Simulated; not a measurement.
# Sn3Rh3Tm3, PBE: a self-consistent calculation at fixed positions

Program: an electronic-structure code (development build), plane waves with its own PAW datasets. The cell is strained, with displaced atoms. It was generated, and needn't be a real material.

## Input

Lengths are in Å, energies in eV and positions fractional. Keys for the starting density, mixing and convergence are left out.

```yaml
crystal:
  lattice:
    - [3.921586, 6.743425, 0.017765]
    - [-3.830051, 6.690577, 0.052024]
    - [-0.016773, 0.019727, 3.814915]
  atoms:
    - { symbol: Sn, position: [0.716468, 0.266366, 0.520991] }
    - { symbol: Sn, position: [0.253884, 0.011917, 0.512988] }
    - { symbol: Sn, position: [0.010499, 0.742733, 0.566002] }
    - { symbol: Rh, position: [0.335101, 0.331684, 0.484354] }
    - { symbol: Rh, position: [0.648393, 0.682994, 0.527158] }
    - { symbol: Tm, position: [0.388497, 0.607232, 0.003878] }
    - { symbol: Tm, position: [0.59368, 0.01477, 0.022896] }
    - { symbol: Tm, position: [0.00169, 0.382849, 0.034274] }
    - { symbol: Rh, position: [0.995935, 0.010641, 0.000738] }
kpoints:
  mp_grid: { grid: [3, 3, 5], shift: [0.5, 0.5, 0.0] }
magnetization:
  spin_polarized: false
scf:
  occupations: { method: fermi_dirac }
  lower_state_search: "off"
hamiltonian:
  pseudopotentials: { kind: paw }
  xc: pbe
basis:
  ecutwfc: 420
```

## Result

- Free energy: -76021.7418 eV per cell, -8446.8602 eV per atom (its zero depends on the PAW datasets)
- Energy extrapolated to zero smearing: -76021.1298 eV per cell
- Valence electrons: 162
- k-points at the start of the run: 23
- Spin: not polarised

Electrons near each atom are the smooth valence density's integral over a sphere (radii in Å: Sn 1.40, Rh 1.40, Tm 1.40). The spheres may overlap, only waves up to 11 Å⁻¹ are summed, and the values aren't ionic charges.

| Atom | Electrons |
|---|---|
| Sn 1 | 12.34 |
| Sn 2 | 12.35 |
| Sn 3 | 12.29 |
| Rh 4 | 16.21 |
| Rh 5 | 16.11 |
| Tm 6 | 20.89 |
| Tm 7 | 20.89 |
| Tm 8 | 20.86 |
| Rh 9 | 16.36 |

Long-wave Fourier components of the smooth valence density, as its integral over the cell times exp(-iG·r), in electrons:

| h k l | d, Å | Re | Im |
|---|---|---|---|
| 1 0 0 | 6.754 | -4.74 | -3.67 |
| 1 1 0 | 6.716 | 0.43 | 0.51 |
| 0 1 0 | 6.674 | 0.93 | -4.18 |
| 2 1 0 | 3.900 | 4.85 | -19.1 |
| 1 -1 0 | 3.875 | 2.81 | 19.2 |
| 1 2 0 | 3.854 | 1.73 | 18.8 |
| 0 0 1 | 3.815 | 11.9 | 0.10 |
| 2 0 0 | 3.377 | 20.5 | -4.10 |
| 2 2 0 | 3.358 | 12.8 | 4.05 |
| 0 2 0 | 3.337 | 10.6 | -3.37 |
| 1 1 1 | 3.332 | 5.63 | 4.10 |
| 0 1 1 | 3.330 | -1.70 | -1.19 |
| 1 0 -1 | 3.325 | 9.97 | -1.32 |
| 1 0 1 | 3.318 | 6.49 | 1.47 |

This state isn't known to be the ground state.
